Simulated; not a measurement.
# Ni6Sn2, a composed functional: a self-consistent calculation at fixed positions

Program: an electronic-structure code (development build), plane waves with its own PAW datasets. The cell is strained, with displaced atoms. It was generated, and needn't be a real material.

## Input

Lengths are in Å, energies in eV and positions fractional. Keys for the starting density, mixing and convergence are left out.

```yaml
crystal:
  lattice:
    - [-2.926469, 5.901469, 2.867564]
    - [2.967889, -0.039723, 2.988431]
    - [2.926654, 2.950071, 0.001512]
  atoms:
    - { symbol: Ni, position: [0.244104, 0.746977, 0.51893] }
    - { symbol: Ni, position: [0.761258, 0.268716, 0.486807] }
    - { symbol: Sn, position: [0.008934, 0.989629, 0.018002] }
    - { symbol: Sn, position: [0.502944, 0.529271, 0.975983] }
    - { symbol: Ni, position: [0.105745, 0.339116, 0.271251] }
    - { symbol: Ni, position: [0.617902, 0.888768, 0.248088] }
    - { symbol: Ni, position: [0.379884, 0.12995, 0.757034] }
    - { symbol: Ni, position: [0.894255, 0.622869, 0.724102] }
kpoints:
  mp_grid: { grid: [2, 3, 3], shift: [0, 0, 0] }
magnetization:
  spin_polarized: false
scf:
  occupations: { method: fermi_dirac }
hamiltonian:
  pseudopotentials: { kind: paw }
  xc: { preset: r2scan0, exx: 0.364 }
basis:
  ecutwfc: 500
```

## Result

The hybrid ran on the mesh above. Its free energy and density were then corrected to a 3×5×5 mesh, by adding the change that an r2SCAN run showed between the two meshes.

- Free energy: -47122.1330 eV per cell, -5890.2666 eV per atom (its zero depends on the PAW datasets)
- Valence electrons: 136
- k-points at the start of the run: 10
- Spin: not polarised

Electrons near each atom are the smooth valence density's integral over a sphere (radii in Å: Ni 1.38, Sn 1.40). The spheres may overlap, only waves up to 11 Å⁻¹ are summed, and the values aren't ionic charges.

| Atom | Electrons |
|---|---|
| Ni 1 | 17.89 |
| Ni 2 | 17.87 |
| Sn 3 | 12.65 |
| Sn 4 | 12.55 |
| Ni 5 | 18.06 |
| Ni 6 | 17.96 |
| Ni 7 | 18.00 |
| Ni 8 | 18.04 |

Long-wave Fourier components of the smooth valence density, as its integral over the cell times exp(-iG·r), in electrons:

| h k l | d, Å | Re | Im |
|---|---|---|---|
| 1 0 0 | 6.739 | 3.65 | -0.67 |
| 0 1 0 | 3.606 | 1.14 | -1.06 |
| 1 0 1 | 3.573 | -0.64 | -3.37 |
| 0 1 1 | 3.554 | 0.07 | -4.33 |
| 1 -1 0 | 3.462 | -13.5 | -0.63 |
| 1 1 1 | 3.401 | -14.4 | 0.80 |
| 0 0 1 | 3.398 | -14.5 | 0.78 |
| 2 0 0 | 3.369 | -1.75 | -0.34 |
| 2 0 1 | 2.960 | -11.3 | -2.66 |
| 1 1 0 | 2.957 | -10.8 | -5.13 |
| 1 -1 -1 | 2.936 | -10.7 | 2.80 |
| 2 -1 0 | 2.732 | -1.81 | -5.54 |
| 2 1 1 | 2.695 | -4.70 | 2.49 |
| 1 0 -1 | 2.683 | -9.29 | 1.02 |

This state isn't known to be the ground state.
